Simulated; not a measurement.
# S4Al2Cu2, r2SCAN +U: a self-consistent calculation at fixed positions

Program: an electronic-structure code (development build), plane waves with its own PAW datasets. The cell matches entry 1542201 of the Crystallography Open Database, at 0.998 times its volume per atom.

## Input

Lengths are in Å, energies in eV and positions fractional. Keys for the starting density, mixing and convergence are left out.

```yaml
crystal:
  lattice:
    - [-2.65391669, 2.65391669, 5.20591339]
    - [2.65391669, -2.65391669, 5.20591339]
    - [2.65391669, 2.65391669, -5.20591339]
  atoms:
    - { symbol: S, position: [0.375, 0.395, 0.52] }
    - { symbol: S, position: [0.605, 0.125, 0.98] }
    - { symbol: S, position: [0.875, 0.855, 0.48] }
    - { symbol: S, position: [0.145, 0.625, 0.02] }
    - { symbol: Al, position: [0.5, 0.5, 0.0] }
    - { symbol: Al, position: [0.25, 0.75, 0.5] }
    - { symbol: Cu, position: [0.0, 0.0, 0.0] }
    - { symbol: Cu, position: [0.75, 0.25, 0.5] }
kpoints:
  mp_grid: { grid: [4, 4, 5], shift: [0.5, 0.5, 0.5] }
magnetization:
  spin_polarized: true
scf:
  occupations: { method: fermi_dirac, width: 0.0301 }
hamiltonian:
  pseudopotentials: { kind: paw }
  xc: r2scan
  hubbard:
    projectors: all-electron-ortho-atomic
    sites: [{ species: Cu, l: d, u_eff: 3.44 }]
basis:
  ecutwfc: 500
```

## Result

- Free energy: -17973.7541 eV per cell, -2246.7193 eV per atom (its zero depends on the PAW datasets)
- Energy extrapolated to zero smearing: -17973.7541 eV per cell
- Valence electrons: 68
- k-points at the start of the run: 26
- Spin: collinear, with every site's spin moment under 0.01 μB

Electrons near each atom are the smooth valence density's integral over a sphere (radii in Å: S 1.32, Al 1.40, Cu 1.40). The spheres may overlap, only waves up to 11 Å⁻¹ are summed, and the values aren't ionic charges.

| Atom | Electrons |
|---|---|
| S 1 | 5.61 |
| S 2 | 5.61 |
| S 3 | 5.61 |
| S 4 | 5.61 |
| Al 5 | 2.65 |
| Al 6 | 2.65 |
| Cu 7 | 18.70 |
| Cu 8 | 18.70 |

Long-wave Fourier components of the smooth valence density, as its integral over the cell times exp(-iG·r), in electrons:

| h k l | d, Å | Re | Im |
|---|---|---|---|
| 0 1 0 | 4.729 | 14.7 | -14.7 |
| 0 1 -1 | 4.729 | 14.7 | 14.7 |
| 1 0 0 | 4.729 | 14.7 | 14.7 |
| 1 0 -1 | 4.729 | 14.7 | -14.7 |
| 0 2 -1 | 3.045 | 30.4 | -10.9 |
| 1 1 0 | 3.045 | 30.4 | 10.9 |
| 1 1 -2 | 3.045 | 30.4 | 10.9 |
| 2 0 -1 | 3.045 | 30.4 | -10.9 |
| 1 2 -2 | 2.905 | 14.6 | -14.6 |
| 1 2 -1 | 2.905 | 14.6 | 14.6 |
| 2 1 -2 | 2.905 | 14.6 | 14.6 |
| 2 1 -1 | 2.905 | 14.6 | -14.6 |
| 1 -1 1 | 2.654 | 19.9 | 0.00 |
| 1 -1 -1 | 2.654 | 19.9 | 0.00 |

This state isn't known to be the ground state.
